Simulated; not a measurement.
# Np2N4, a composed functional +U: a self-consistent calculation at fixed positions

Program: an electronic-structure code (development build), plane waves with its own PAW datasets. The cell matches entry 4117452 of the Crystallography Open Database, at 1.000 times its volume per atom.

## Input

Lengths are in Å, energies in eV and positions fractional. Keys for the starting density, mixing and convergence are left out.

```yaml
crystal:
  lattice:
    - [2.661922, 2.661922, 5.323844]
    - [-2.661922, 2.661922, 0.0]
    - [2.661922, 2.661922, 0.0]
  atoms:
    - { symbol: Np, position: [0.0, 0.0, 0.0], spin: 3.0 }
    - { symbol: Np, position: [0.5, 0.5, 0.0], spin: 3.0 }
    - { symbol: "N", position: [0.25, 0.0, 0.25], spin: 0.0 }
    - { symbol: "N", position: [0.75, 0.5, 0.25], spin: 0.0 }
    - { symbol: "N", position: [0.25, 0.5, 0.75], spin: 0.0 }
    - { symbol: "N", position: [0.75, 0.0, 0.75], spin: 0.0 }
kpoints:
  mp_grid: { grid: [4, 5, 6], shift: [0.0, 0.0, 0.0] }
magnetization:
  spin_polarized: true
scf:
  occupations: { method: fermi_dirac }
hamiltonian:
  pseudopotentials: { kind: paw }
  xc: { exchange: r2scan, correlation: pbesol }
  hubbard:
    projectors: all-electron-ortho-atomic
    sites: [{ species: Np, l: f, u_eff: 7.27 }]
basis:
  ecutwfc: 500
```

## Result

- Free energy: -30718.3185 eV per cell, -5119.7198 eV per atom (its zero depends on the PAW datasets)
- Energy extrapolated to zero smearing: -30718.2935 eV per cell
- Valence electrons: 50
- k-points at the start of the run: 62 (the crystal's symmetry wasn't imposed)
- Spin: collinear
- Total spin moment of the cell: about 2.0 μB

Electrons near each atom are the smooth valence density's integral over a sphere (radii in Å: Np 1.40, N 1.02). The spheres may overlap, only waves up to 11 Å⁻¹ are summed, and the values aren't ionic charges. The spin moments are the program's own, from other spheres that don't overlap.

| Atom | Electrons | Spin moment, μB |
|---|---|---|
| Np 1 | 12.21 | 2.31 |
| Np 2 | 12.29 | 2.54 |
| N 3 | 4.95 | -0.85 |
| N 4 | 4.95 | -0.83 |
| N 5 | 4.95 | -0.83 |
| N 6 | 4.95 | -0.85 |

Long-wave Fourier components of the smooth valence density, as the integral over the cell of the density times exp(-iG·r), in electrons:

| h k l | d, Å | Re | Im |
|---|---|---|---|
| 1 0 0 | 5.324 | -0.04 | 0.00 |
| 0 1 0 | 3.764 | -0.12 | 0.00 |
| 1 0 1 | 3.764 | -0.08 | 0.00 |
| 0 0 1 | 3.074 | 13.3 | 0.00 |
| 1 1 0 | 3.074 | 13.3 | 0.00 |
| 1 -1 0 | 3.074 | 13.3 | 0.00 |
| 2 0 1 | 3.074 | 13.3 | 0.00 |
| 1 1 1 | 2.662 | -1.91 | 0.00 |
| 1 -1 1 | 2.662 | -1.91 | 0.00 |
| 2 0 0 | 2.662 | -1.94 | 0.00 |
| 0 1 1 | 2.381 | -0.07 | 0.00 |
| 0 1 -1 | 2.381 | -0.04 | 0.00 |
| 2 1 1 | 2.381 | -0.04 | 0.00 |
| 2 -1 1 | 2.381 | -0.07 | 0.00 |

This state isn't known to be the ground state. An open f shell has many self-consistent states, and a run often ends in a higher one.
